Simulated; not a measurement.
# Te2K4Cl12, r2SCAN: a self-consistent calculation at fixed positions

Program: an electronic-structure code (development build), plane waves with its own PAW datasets. The cell is disordered. It was generated, and needn't be a real material.

## Input

Lengths are in Å, energies in eV and positions fractional. Keys for the starting density, mixing and convergence are left out.

```yaml
crystal:
  lattice:
    - [9.172205, -1.539647, 0.018526]
    - [1.276836, 8.248394, -0.864849]
    - [1.454621, 0.617611, 7.389809]
  atoms:
    - { symbol: Te, position: [0.488193, 0.009159, 0.223372] }
    - { symbol: Te, position: [0.047917, 0.725825, 0.989122] }
    - { symbol: K, position: [0.453303, 0.426868, 0.093112] }
    - { symbol: K, position: [0.081116, 0.045372, 0.666256] }
    - { symbol: K, position: [0.968528, 0.550562, 0.439566] }
    - { symbol: K, position: [0.68384, 0.851074, 0.755762] }
    - { symbol: Cl, position: [0.724853, 0.778913, 0.236332] }
    - { symbol: Cl, position: [0.354156, 0.794576, 0.977622] }
    - { symbol: Cl, position: [0.949207, 0.043611, 0.170448] }
    - { symbol: Cl, position: [0.258721, 0.099378, 0.014941] }
    - { symbol: Cl, position: [0.806417, 0.49941, 0.070111] }
    - { symbol: Cl, position: [0.385812, 0.814681, 0.547943] }
    - { symbol: Cl, position: [0.337622, 0.316652, 0.52106] }
    - { symbol: Cl, position: [0.588419, 0.55746, 0.482116] }
    - { symbol: Cl, position: [0.181486, 0.874431, 0.275634] }
    - { symbol: Cl, position: [0.765469, 0.272321, 0.715562] }
    - { symbol: Cl, position: [0.038589, 0.406929, 0.837863] }
    - { symbol: Cl, position: [0.297988, 0.558965, 0.751399] }
kpoints:
  mp_grid: { grid: [2, 2, 3], shift: [0.0, 0.0, 0.0] }
magnetization:
  spin_polarized: false
scf:
  occupations: { method: fermi_dirac }
  lower_state_search: "off"
hamiltonian:
  pseudopotentials: { kind: paw }
  xc: r2scan
basis:
  ecutwfc: 500
```

## Result

- Free energy: -33171.3126 eV per cell, -1842.8507 eV per atom (its zero depends on the PAW datasets)
- Energy extrapolated to zero smearing: -33171.1212 eV per cell
- Valence electrons: 152
- k-points at the start of the run: 8
- Spin: not polarised

Electrons near each atom are the smooth valence density's integral over a sphere (radii in Å: Te 1.40, K 1.40, Cl 1.28). The spheres may overlap, only waves up to 11 Å⁻¹ are summed, and the values aren't ionic charges.

| Atom | Electrons |
|---|---|
| Te 1 | 13.66 |
| Te 2 | 13.71 |
| K 3 | 7.78 |
| K 4 | 7.79 |
| K 5 | 7.78 |
| K 6 | 7.78 |
| Cl 7 | 6.05 |
| Cl 8 | 6.14 |
| Cl 9 | 6.06 |
| Cl 10 | 6.13 |
| Cl 11 | 6.10 |
| Cl 12 | 6.06 |
| Cl 13 | 6.07 |
| Cl 14 | 6.07 |
| Cl 15 | 6.17 |
| Cl 16 | 6.11 |
| Cl 17 | 6.05 |
| Cl 18 | 6.02 |

Long-wave Fourier components of the smooth valence density, as its integral over the cell times exp(-iG·r), in electrons:

| h k l | d, Å | Re | Im |
|---|---|---|---|
| 1 0 0 | 9.151 | 0.32 | -13.4 |
| 0 1 0 | 8.390 | 4.09 | 22.6 |
| 0 0 1 | 7.435 | 16.3 | -6.32 |
| 1 0 1 | 6.352 | 13.3 | 7.75 |
| 1 -1 0 | 6.230 | -7.64 | -12.3 |
| 1 1 0 | 6.139 | -5.91 | -5.69 |
| 0 1 1 | 5.596 | 10.6 | -5.39 |
| 0 1 -1 | 5.534 | -2.28 | 21.9 |
| 1 0 -1 | 5.324 | 7.19 | -16.8 |
| 1 -1 1 | 5.065 | -27.5 | -9.67 |
| 1 1 1 | 5.063 | 1.50 | 20.5 |
| 2 0 0 | 4.575 | 13.7 | 3.83 |
| 1 -1 -1 | 4.530 | 12.2 | -12.7 |
| 1 1 -1 | 4.462 | 0.93 | -1.07 |

This state isn't known to be the ground state.
